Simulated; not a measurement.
# Os4Yb4Si4, a composed functional: a self-consistent calculation at fixed positions

Program: an electronic-structure code (development build), plane waves with its own PAW datasets. The cell is a known structure type with other elements put in, then strained and with its atoms displaced. It was generated, and needn't be a real material.

## Input

Lengths are in Å, energies in eV and positions fractional. Keys for the starting density, mixing and convergence are left out.

```yaml
crystal:
  lattice:
    - [6.55967, 0.044905, -0.120799]
    - [0.027825, 4.100507, 0.101023]
    - [-0.132967, 0.179458, 7.441485]
  atoms:
    - { symbol: Os, position: [0.160046, 0.204468, 0.574914] }
    - { symbol: Os, position: [0.321704, 0.78602, 0.073732] }
    - { symbol: Os, position: [0.701367, 0.242973, 0.94696] }
    - { symbol: Os, position: [0.833373, 0.799635, 0.433213] }
    - { symbol: Yb, position: [0.527741, 0.251556, 0.334302] }
    - { symbol: Yb, position: [0.000454, 0.70112, 0.813047] }
    - { symbol: Yb, position: [0.011599, 0.257467, 0.215618] }
    - { symbol: Yb, position: [0.483041, 0.806191, 0.694713] }
    - { symbol: Si, position: [0.815991, 0.275383, 0.564604] }
    - { symbol: Si, position: [0.716198, 0.747823, 0.102585] }
    - { symbol: Si, position: [0.320169, 0.284536, 0.918826] }
    - { symbol: Si, position: [0.214587, 0.795217, 0.389783] }
kpoints:
  mp_grid: { grid: [3, 5, 3], shift: [0.5, 0.5, 0.5] }
magnetization:
  spin_polarized: false
scf:
  occupations: { method: gaussian, width: 0.0198 }
  lower_state_search: standard
hamiltonian:
  pseudopotentials: { kind: paw }
  xc: { exchange: r2scan, correlation: pbesol }
basis:
  ecutwfc: 500
```

## Result

- Free energy: -103479.7420 eV per cell, -8623.3118 eV per atom (its zero depends on the PAW datasets)
- Energy extrapolated to zero smearing: -103479.7397 eV per cell
- Valence electrons: 176
- k-points at the start of the run: 23
- Spin: not polarised

Electrons near each atom are the smooth valence density's integral over a sphere (radii in Å: Os 1.40, Yb 1.40, Si 1.40). The spheres may overlap, only waves up to 11 Å⁻¹ are summed, and the values aren't ionic charges.

| Atom | Electrons |
|---|---|
| Os 1 | 15.28 |
| Os 2 | 15.18 |
| Os 3 | 15.13 |
| Os 4 | 15.37 |
| Yb 5 | 22.34 |
| Yb 6 | 22.29 |
| Yb 7 | 22.42 |
| Yb 8 | 22.25 |
| Si 9 | 4.43 |
| Si 10 | 3.97 |
| Si 11 | 3.97 |
| Si 12 | 4.06 |

Long-wave Fourier components of the smooth valence density, as its integral over the cell times exp(-iG·r), in electrons:

| h k l | d, Å | Re | Im |
|---|---|---|---|
| 0 0 1 | 7.431 | -5.03 | -1.76 |
| 1 0 0 | 6.556 | 4.63 | 0.91 |
| 1 0 -1 | 5.008 | 1.65 | 0.28 |
| 1 0 1 | 4.829 | 10.0 | -2.11 |
| 0 1 0 | 4.096 | 9.71 | -2.49 |
| 0 0 2 | 3.716 | -20.5 | 7.27 |
| 0 1 1 | 3.664 | -52.9 | 5.78 |
| 0 1 -1 | 3.515 | 36.6 | 5.05 |
| 1 1 0 | 3.498 | -4.29 | -4.00 |
| 1 -1 0 | 3.451 | -15.7 | -0.89 |
| 1 0 -2 | 3.285 | 21.3 | 2.54 |
| 2 0 0 | 3.278 | 39.3 | -2.22 |
| 1 -1 -1 | 3.205 | -30.6 | 8.19 |
| 1 1 1 | 3.192 | 21.3 | -11.5 |

This state isn't known to be the ground state.
